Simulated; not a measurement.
# CrRb2F6, PBE +U: a self-consistent calculation at fixed positions

Program: an electronic-structure code (development build), plane waves with its own PAW datasets. The cell matches entry 1541454 of the Crystallography Open Database, at 0.968 times its volume per atom.

## Input

Lengths are in Å, energies in eV and positions fractional. Keys for the starting density, mixing and convergence are left out.

```yaml
crystal:
  lattice:
    - [0.0, 4.21620334, 4.21620334]
    - [4.21620334, 0.0, 4.21620334]
    - [4.21620334, 4.21620334, 0.0]
  atoms:
    - { symbol: Cr, position: [0.0, 0.0, 0.0] }
    - { symbol: Rb, position: [0.25, 0.25, 0.25] }
    - { symbol: Rb, position: [0.75, 0.75, 0.75] }
    - { symbol: F, position: [0.798, 0.202, 0.202] }
    - { symbol: F, position: [0.202, 0.798, 0.202] }
    - { symbol: F, position: [0.202, 0.798, 0.798] }
    - { symbol: F, position: [0.798, 0.202, 0.798] }
    - { symbol: F, position: [0.202, 0.202, 0.798] }
    - { symbol: F, position: [0.798, 0.798, 0.202] }
  symmetry: { detect: false, time_reversal: true }
kpoints:
  mp_grid: { grid: [4, 4, 4], shift: [0.0, 0.0, 0.0] }
magnetization:
  spin_polarized: true
scf:
  occupations: { method: fermi_dirac }
  lower_state_search: "off"
hamiltonian:
  pseudopotentials: { kind: paw }
  xc: pbe
  hubbard:
    projectors: all-electron-ortho-atomic
    sites: [{ species: Cr, l: d, u_eff: 6.67 }]
basis:
  ecutwfc: 420
```

## Result

- Free energy: -14763.6693 eV per cell, -1640.4077 eV per atom (its zero depends on the PAW datasets)
- Energy extrapolated to zero smearing: -14763.6693 eV per cell
- Valence electrons: 74
- k-points at the start of the run: 36
- Spin: collinear
- Total spin moment of the cell: about 2.0 μB

Electrons near each atom are the smooth valence density's integral over a sphere (radii in Å: Cr 1.40, Rb 1.40, F 0.96). The spheres may overlap, only waves up to 11 Å⁻¹ are summed, and the values aren't ionic charges. The spin moments are the program's own, from other spheres that don't overlap.

| Atom | Electrons | Spin moment, μB |
|---|---|---|
| Cr 1 | 17.70 | 1.51 |
| Rb 2 | 7.46 | 0.00 |
| Rb 3 | 7.46 | 0.00 |
| F 4 | 6.82 | 0.01 |
| F 5 | 6.82 | 0.01 |
| F 6 | 6.82 | 0.01 |
| F 7 | 6.82 | 0.01 |
| F 8 | 6.82 | 0.01 |
| F 9 | 6.82 | 0.01 |

Eigenvalues of the Hubbard occupation matrices (spin up; spin down):

- Cr 1 3d: 0.25 0.35 0.35 0.97 0.97; 0.15 0.15 0.19 0.30 0.30

Long-wave Fourier components of the smooth valence density, as its integral over the cell times exp(-iG·r), in electrons:

| h k l | d, Å | Re | Im |
|---|---|---|---|
| 0 0 1 | 4.869 | 22.9 | 0.00 |
| 0 1 0 | 4.869 | 22.9 | 0.00 |
| 1 0 0 | 4.869 | 22.9 | 0.00 |
| 1 1 1 | 4.869 | 22.9 | 0.00 |
| 0 1 1 | 4.216 | 13.9 | 0.00 |
| 1 0 1 | 4.216 | 13.9 | 0.00 |
| 1 1 0 | 4.216 | 13.9 | 0.00 |
| 0 1 -1 | 2.981 | 10.3 | 0.00 |
| 1 0 -1 | 2.981 | 10.2 | 0.00 |
| 1 1 2 | 2.981 | 10.2 | 0.00 |
| 1 2 1 | 2.981 | 10.3 | 0.00 |
| 1 -1 0 | 2.981 | 10.3 | 0.00 |
| 2 1 1 | 2.981 | 10.2 | 0.00 |
| 0 1 2 | 2.542 | 6.15 | 0.00 |

This state isn't known to be the ground state.
